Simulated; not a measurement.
# Ru2S2Ce, r2SCAN: a self-consistent calculation at fixed positions

Program: an electronic-structure code (development build), plane waves with its own PAW datasets. The cell is a known structure type with other elements put in, then strained and with its atoms displaced. It was generated, and needn't be a real material.

## Input

Lengths are in Å, energies in eV and positions fractional. Keys for the starting density, mixing and convergence are left out.

```yaml
crystal:
  lattice:
    - [0.007948, 4.256764, -0.043255]
    - [4.358184, 0.007948, -0.016324]
    - [2.202167, 2.182969, -5.010294]
  atoms:
    - { symbol: Ru, position: [0.776152, 0.228554, 0.489842] }
    - { symbol: Ru, position: [0.2149, 0.758839, 0.503904] }
    - { symbol: S, position: [0.363177, 0.335987, 0.28591] }
    - { symbol: S, position: [0.653212, 0.640994, 0.722059] }
    - { symbol: Ce, position: [0.978263, 0.994995, 0.005629] }
kpoints:
  mp_grid: { grid: [5, 5, 4], shift: [0.5, 0.0, 0.0] }
magnetization:
  spin_polarized: false
scf:
  occupations: { method: fermi_dirac, width: 0.012 }
  lower_state_search: standard
hamiltonian:
  pseudopotentials: { kind: paw }
  xc: r2scan
basis:
  ecutwfc: 500
```

## Result

- Free energy: -20185.4750 eV per cell, -4037.0950 eV per atom (its zero depends on the PAW datasets)
- Energy extrapolated to zero smearing: -20185.4731 eV per cell
- Valence electrons: 56
- k-points at the start of the run: 51
- Spin: not polarised

Electrons near each atom are the smooth valence density's integral over a sphere (radii in Å: Ru 1.40, S 1.32, Ce 1.40). The spheres may overlap, only waves up to 11 Å⁻¹ are summed, and the values aren't ionic charges.

| Atom | Electrons |
|---|---|
| Ru 1 | 15.36 |
| Ru 2 | 15.41 |
| S 3 | 5.65 |
| S 4 | 5.65 |
| Ce 5 | 9.25 |

Long-wave Fourier components of the smooth valence density, as its integral over the cell times exp(-iG·r), in electrons:

| h k l | d, Å | Re | Im |
|---|---|---|---|
| 0 0 1 | 4.980 | -19.9 | -0.78 |
| 0 1 1 | 4.004 | -1.82 | -0.48 |
| 0 1 0 | 3.982 | 4.66 | -0.01 |
| 1 0 1 | 3.943 | -1.80 | 0.87 |
| 1 0 0 | 3.885 | 6.52 | 1.26 |
| 1 1 1 | 3.050 | -9.73 | -1.14 |
| 1 -1 0 | 3.039 | -9.01 | 0.04 |
| 0 1 2 | 2.651 | 10.0 | 0.17 |
| 1 0 2 | 2.644 | 8.73 | 0.00 |
| 0 1 -1 | 2.631 | 6.20 | 0.58 |
| 1 1 2 | 2.624 | 19.8 | 2.18 |
| 1 -1 1 | 2.605 | 18.8 | 0.55 |
| 1 0 -1 | 2.592 | 2.76 | 0.49 |
| 1 -1 -1 | 2.584 | 18.5 | 0.06 |

This state isn't known to be the ground state.
